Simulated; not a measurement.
# Bi2Ba2S8B2, PBE: a self-consistent calculation at fixed positions

Program: an electronic-structure code (development build), plane waves with its own PAW datasets. The cell is strained, with displaced atoms. It was generated, and needn't be a real material.

## Input

Lengths are in Å, energies in eV and positions fractional. Keys for the starting density, mixing and convergence are left out.

```yaml
crystal:
  lattice:
    - [0.06737, 6.116764, 0.121089]
    - [7.25035, -2.977541, 0.0436]
    - [1.374896, -0.127157, -7.284625]
  atoms:
    - { symbol: Bi, position: [0.475684, 0.937185, 0.253829] }
    - { symbol: Bi, position: [0.552605, 0.124132, 0.718093] }
    - { symbol: Ba, position: [0.81862, 0.64257, 0.703496] }
    - { symbol: Ba, position: [0.181851, 0.334626, 0.324017] }
    - { symbol: S, position: [0.345622, 0.667297, 0.531315] }
    - { symbol: S, position: [0.643127, 0.309947, 0.426627] }
    - { symbol: S, position: [0.975099, 0.926135, 0.325867] }
    - { symbol: S, position: [0.059165, 0.050437, 0.675967] }
    - { symbol: S, position: [0.609686, 0.703479, 0.03893] }
    - { symbol: S, position: [0.905101, 0.260513, 0.949594] }
    - { symbol: S, position: [0.383392, 0.277866, 0.931585] }
    - { symbol: S, position: [0.099485, 0.694322, 0.095962] }
    - { symbol: B, position: [0.870542, 0.792639, 0.149078] }
    - { symbol: B, position: [0.097088, 0.208293, 0.839277] }
kpoints:
  mp_grid: { grid: [3, 3, 3], shift: [0.5, 0.5, 0.5] }
magnetization:
  spin_polarized: false
scf:
  occupations: { method: fermi_dirac }
  lower_state_search: "off"
hamiltonian:
  pseudopotentials: { kind: paw }
  xc: pbe
basis:
  ecutwfc: 420
```

## Result

- Free energy: -44231.4978 eV per cell, -3159.3927 eV per atom (its zero depends on the PAW datasets)
- Energy extrapolated to zero smearing: -44231.4975 eV per cell
- Valence electrons: 104
- k-points at the start of the run: 14
- Spin: not polarised

Electrons near each atom are the smooth valence density's integral over a sphere (radii in Å: Bi 1.40, Ba 1.40, S 1.32, B 1.15). The spheres may overlap, only waves up to 11 Å⁻¹ are summed, and the values aren't ionic charges.

| Atom | Electrons |
|---|---|
| Bi 1 | 12.62 |
| Bi 2 | 12.85 |
| Ba 3 | 7.37 |
| Ba 4 | 7.40 |
| S 5 | 5.27 |
| S 6 | 5.41 |
| S 7 | 5.57 |
| S 8 | 5.56 |
| S 9 | 5.56 |
| S 10 | 5.68 |
| S 11 | 5.57 |
| S 12 | 5.42 |
| B 13 | 3.41 |
| B 14 | 3.64 |

Long-wave Fourier components of the smooth valence density, as the integral over the cell of the density times exp(-iG·r), in electrons:

| h k l | d, Å | Re | Im |
|---|---|---|---|
| 0 0 1 | 7.299 | -1.42 | -1.38 |
| 0 1 0 | 7.175 | 14.2 | -4.68 |
| 1 0 0 | 5.683 | -9.85 | 0.86 |
| 0 1 1 | 5.623 | 11.3 | -0.43 |
| 1 -1 0 | 5.566 | -5.82 | -3.12 |
| 0 1 -1 | 4.726 | -14.9 | 3.63 |
| 1 -1 -1 | 4.662 | -7.97 | -1.17 |
| 1 0 1 | 4.555 | -5.61 | 1.76 |
| 1 0 -1 | 4.416 | 12.2 | 1.38 |
| 1 -1 1 | 4.223 | 12.8 | 4.24 |
| 1 1 0 | 3.821 | -11.3 | 3.51 |
| 1 -2 0 | 3.715 | -8.99 | -3.46 |
| 0 0 2 | 3.650 | -15.2 | -0.65 |
| 0 2 0 | 3.587 | -11.0 | -5.68 |

This state isn't known to be the ground state.
